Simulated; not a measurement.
# O6Cl4Ge2F, r2SCAN: a self-consistent calculation at fixed positions

Program: an electronic-structure code (development build), plane waves with its own PAW datasets. The cell is a crystal's, with a point defect. It was generated, and needn't be a real material.

## Input

Lengths are in Å, energies in eV and positions fractional. Keys for the starting density, mixing and convergence are left out.

```yaml
crystal:
  lattice:
    - [6.47048, -0.008564, 0.005646]
    - [3.242721, -5.647913, 0.025553]
    - [-0.004464, 0.020572, -5.101481]
  atoms:
    - { symbol: O, position: [0.429703, 0.704967, 0.015433] }
    - { symbol: O, position: [0.568584, 0.276336, 0.494229] }
    - { symbol: O, position: [0.82941, 0.739779, 0.539135] }
    - { symbol: O, position: [0.157591, 0.262562, 0.008795] }
    - { symbol: Cl, position: [0.47985, 0.65416, 0.43983] }
    - { symbol: Cl, position: [0.497165, 0.339653, 0.974764] }
    - { symbol: Cl, position: [0.829122, 0.642483, 0.928032] }
    - { symbol: Cl, position: [0.15541, 0.357696, 0.440699] }
    - { symbol: Ge, position: [0.122419, 0.014189, 0.885772] }
    - { symbol: Ge, position: [0.860616, 0.981425, 0.360784] }
    - { symbol: O, position: [0.147965, 0.003939, 0.496941] }
    - { symbol: O, position: [0.857766, 0.992924, 0.029565] }
    - { symbol: F, position: [0.527338, 0.945877, 0.133795] }
kpoints:
  mp_grid: { grid: [3, 3, 4], shift: [0.0, 0.5, 0.0] }
magnetization:
  spin_polarized: false
scf:
  occupations: { method: fermi_dirac }
  lower_state_search: "off"
hamiltonian:
  pseudopotentials: { kind: paw }
  xc: r2scan
basis:
  ecutwfc: 500
```

## Result

- Free energy: -17137.7654 eV per cell, -1318.2896 eV per atom (its zero depends on the PAW datasets)
- Energy extrapolated to zero smearing: -17137.5900 eV per cell
- Valence electrons: 99
- k-points at the start of the run: 19
- Spin: not polarised

Electrons near each atom are the smooth valence density's integral over a sphere (radii in Å: O 0.95, Cl 1.28, Ge 1.40, F 0.96). The spheres may overlap, only waves up to 11 Å⁻¹ are summed, and the values aren't ionic charges.

| Atom | Electrons |
|---|---|
| O 1 | 5.35 |
| O 2 | 5.37 |
| O 3 | 5.44 |
| O 4 | 5.46 |
| Cl 5 | 5.94 |
| Cl 6 | 5.94 |
| Cl 7 | 5.93 |
| Cl 8 | 5.94 |
| Ge 9 | 13.28 |
| Ge 10 | 13.77 |
| O 11 | 5.54 |
| O 12 | 5.78 |
| F 13 | 6.60 |

Long-wave Fourier components of the smooth valence density, as its integral over the cell times exp(-iG·r), in electrons:

| h k l | d, Å | Re | Im |
|---|---|---|---|
| 0 1 0 | 5.644 | 24.5 | 2.22 |
| 1 1 0 | 5.620 | 6.77 | 0.10 |
| 1 0 0 | 5.607 | 6.90 | 1.50 |
| 0 0 1 | 5.101 | 5.71 | -7.65 |
| 0 1 -1 | 3.800 | 3.32 | 5.14 |
| 1 1 -1 | 3.788 | -12.0 | -12.4 |
| 1 0 1 | 3.778 | 5.23 | -1.99 |
| 0 1 1 | 3.769 | 5.44 | -6.66 |
| 1 0 -1 | 3.769 | -10.5 | -12.9 |
| 1 1 1 | 3.767 | 7.69 | -9.07 |
| 1 2 0 | 3.256 | 20.5 | -0.68 |
| 1 -1 0 | 3.249 | 27.7 | 4.02 |
| 2 1 0 | 3.235 | -23.8 | -2.48 |
| 0 2 0 | 2.822 | 10.9 | 3.19 |

This state isn't known to be the ground state.
